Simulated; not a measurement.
# Na2O6Fe4, r2SCAN: a self-consistent calculation at fixed positions

Program: an electronic-structure code (development build), plane waves with its own PAW datasets. The cell matches entry 1529899 of the Crystallography Open Database, at 1.049 times its volume per atom.

## Input

Lengths are in Å, energies in eV and positions fractional. Keys for the starting density, mixing and convergence are left out.

```yaml
crystal:
  lattice:
    - [1.54805252, 2.68130622, 0.0]
    - [4.64415756, -2.68130622, 0.0]
    - [0.0, 0.0, 7.9033492]
  atoms:
    - { symbol: Na, position: [0.0, 0.0, 0.5] }
    - { symbol: Na, position: [0.5, 0.5, 0.5] }
    - { symbol: O, position: [0.0, 0.33333, 0.665] }
    - { symbol: O, position: [0.5, 0.83333, 0.665] }
    - { symbol: O, position: [0.0, 0.66667, 0.335] }
    - { symbol: O, position: [0.5, 0.16667, 0.335] }
    - { symbol: O, position: [0.0, 0.0, 0.0] }
    - { symbol: O, position: [0.5, 0.5, 0.0] }
    - { symbol: Fe, position: [0.0, 0.33333, 0.1647] }
    - { symbol: Fe, position: [0.5, 0.83333, 0.1647] }
    - { symbol: Fe, position: [0.0, 0.66667, 0.8353] }
    - { symbol: Fe, position: [0.5, 0.16667, 0.8353] }
kpoints:
  mp_grid: { grid: [6, 4, 3], shift: [0.5, 0.0, 0.5] }
magnetization:
  spin_polarized: true
scf:
  occupations: { method: fermi_dirac }
hamiltonian:
  pseudopotentials: { kind: paw }
  xc: r2scan
basis:
  ecutwfc: 500
```

## Result

- Free energy: -24332.8716 eV per cell, -2027.7393 eV per atom (its zero depends on the PAW datasets)
- Energy extrapolated to zero smearing: -24332.7964 eV per cell
- Valence electrons: 118
- k-points at the start of the run: 36 (the crystal's symmetry wasn't imposed)
- Spin: collinear
- Total spin moment of the cell: about 18.0 μB

Electrons near each atom are the smooth valence density's integral over a sphere (radii in Å: Na 1.40, O 0.95, Fe 1.40). The spheres may overlap, only waves up to 11 Å⁻¹ are summed, and the values aren't ionic charges. The spin moments are the program's own, from other spheres that don't overlap.

| Atom | Electrons | Spin moment, μB |
|---|---|---|
| Na 1 | 8.83 | 0.01 |
| Na 2 | 8.83 | 0.01 |
| O 3 | 5.61 | 0.40 |
| O 4 | 5.61 | 0.40 |
| O 5 | 5.61 | 0.40 |
| O 6 | 5.61 | 0.40 |
| O 7 | 5.69 | 0.31 |
| O 8 | 5.69 | 0.31 |
| Fe 9 | 15.08 | 3.77 |
| Fe 10 | 15.08 | 3.77 |
| Fe 11 | 15.08 | 3.77 |
| Fe 12 | 15.08 | 3.77 |

Long-wave Fourier components of the smooth valence density, as its integral over the cell times exp(-iG·r), in electrons:

| h k l | d, Å | Re | Im |
|---|---|---|---|
| 0 0 1 | 7.903 | 13.2 | 0.00 |
| 0 0 2 | 3.952 | -9.36 | 0.00 |
| 1 -1 0 | 2.681 | -8.32 | 0.00 |
| 0 2 0 | 2.681 | -8.33 | 0.00 |
| 1 1 0 | 2.681 | -8.32 | 0.00 |
| 0 0 3 | 2.634 | -29.6 | 0.00 |
| 1 -1 1 | 2.539 | 7.54 | 0.00 |
| 1 -1 -1 | 2.539 | -29.3 | 0.00 |
| 0 2 1 | 2.539 | 7.53 | 0.00 |
| 0 2 -1 | 2.539 | -29.3 | 0.00 |
| 1 1 1 | 2.539 | -29.3 | 0.00 |
| 1 1 -1 | 2.539 | 7.54 | 0.00 |
| 1 -1 2 | 2.219 | 69.0 | 0.00 |
| 1 -1 -2 | 2.219 | -7.93 | 0.00 |

This state isn't known to be the ground state.
